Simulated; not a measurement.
# Sr2ZnMoNO5, PBE: a self-consistent calculation at fixed positions

Program: an electronic-structure code (development build), plane waves with its own PAW datasets. The cell is a crystal's, with a point defect. It was generated, and needn't be a real material.

## Input

Lengths are in Å, energies in eV and positions fractional. Keys for the starting density, mixing and convergence are left out.

```yaml
crystal:
  lattice:
    - [-0.070039, 5.405582, -0.036566]
    - [5.511746, -0.070039, -0.051685]
    - [2.757795, 2.693907, -3.944419]
  atoms:
    - { symbol: Sr, position: [0.75871, 0.249958, 0.509852] }
    - { symbol: Sr, position: [0.216197, 0.728701, 0.523281] }
    - { symbol: Zn, position: [0.009383, 0.003242, 0.008623] }
    - { symbol: Mo, position: [0.513269, 0.496222, 0.989296] }
    - { symbol: "N", position: [0.249726, 0.256801, 0.48287] }
    - { symbol: O, position: [0.726573, 0.740138, 0.525359] }
    - { symbol: O, position: [0.285106, 0.197513, 0.037418] }
    - { symbol: O, position: [0.206013, 0.717092, 0.990485] }
    - { symbol: O, position: [0.705798, 0.768928, 0.010332] }
    - { symbol: O, position: [0.761277, 0.274254, 0.010853] }
kpoints:
  mp_grid: { grid: [4, 4, 5], shift: [0.0, 0.0, 0.0] }
magnetization:
  spin_polarized: false
scf:
  occupations: { method: fermi_dirac }
  lower_state_search: "off"
hamiltonian:
  pseudopotentials: { kind: paw }
  xc: pbe
basis:
  ecutwfc: 420
```

## Result

- Free energy: -18589.4996 eV per cell, -1858.9500 eV per atom (its zero depends on the PAW datasets)
- Energy extrapolated to zero smearing: -18589.4279 eV per cell
- Valence electrons: 81
- k-points at the start of the run: 42
- Spin: not polarised

Electrons near each atom are the smooth valence density's integral over a sphere (radii in Å: Sr 1.40, Zn 1.40, Mo 1.40, N 1.02, O 0.95). The spheres may overlap, only waves up to 11 Å⁻¹ are summed, and the values aren't ionic charges.

| Atom | Electrons |
|---|---|
| Sr 1 | 8.12 |
| Sr 2 | 8.17 |
| Zn 3 | 12.22 |
| Mo 4 | 14.23 |
| N 5 | 4.84 |
| O 6 | 5.81 |
| O 7 | 5.81 |
| O 8 | 5.71 |
| O 9 | 5.74 |
| O 10 | 5.80 |

Long-wave Fourier components of the smooth valence density, as its integral over the cell times exp(-iG·r), in electrons:

| h k l | d, Å | Re | Im |
|---|---|---|---|
| 0 1 1 | 4.541 | -1.87 | -2.73 |
| 1 0 1 | 4.471 | -3.05 | -1.29 |
| 0 1 0 | 4.460 | -1.22 | 0.72 |
| 1 0 0 | 4.413 | 0.01 | 1.38 |
| 1 -1 0 | 3.909 | 14.6 | -2.38 |
| 0 0 1 | 3.900 | 18.0 | 0.17 |
| 1 1 1 | 3.809 | 15.0 | 0.19 |
| 1 -1 -1 | 2.766 | 15.1 | -1.05 |
| 1 1 2 | 2.757 | 14.9 | 0.71 |
| 1 -1 1 | 2.756 | 14.2 | -4.23 |
| 0 2 1 | 2.755 | 14.9 | -0.70 |
| 2 0 1 | 2.702 | 15.2 | -1.58 |
| 1 1 0 | 2.694 | 14.6 | -0.70 |
| 1 -2 -1 | 2.371 | 7.45 | 2.40 |

This state isn't known to be the ground state.
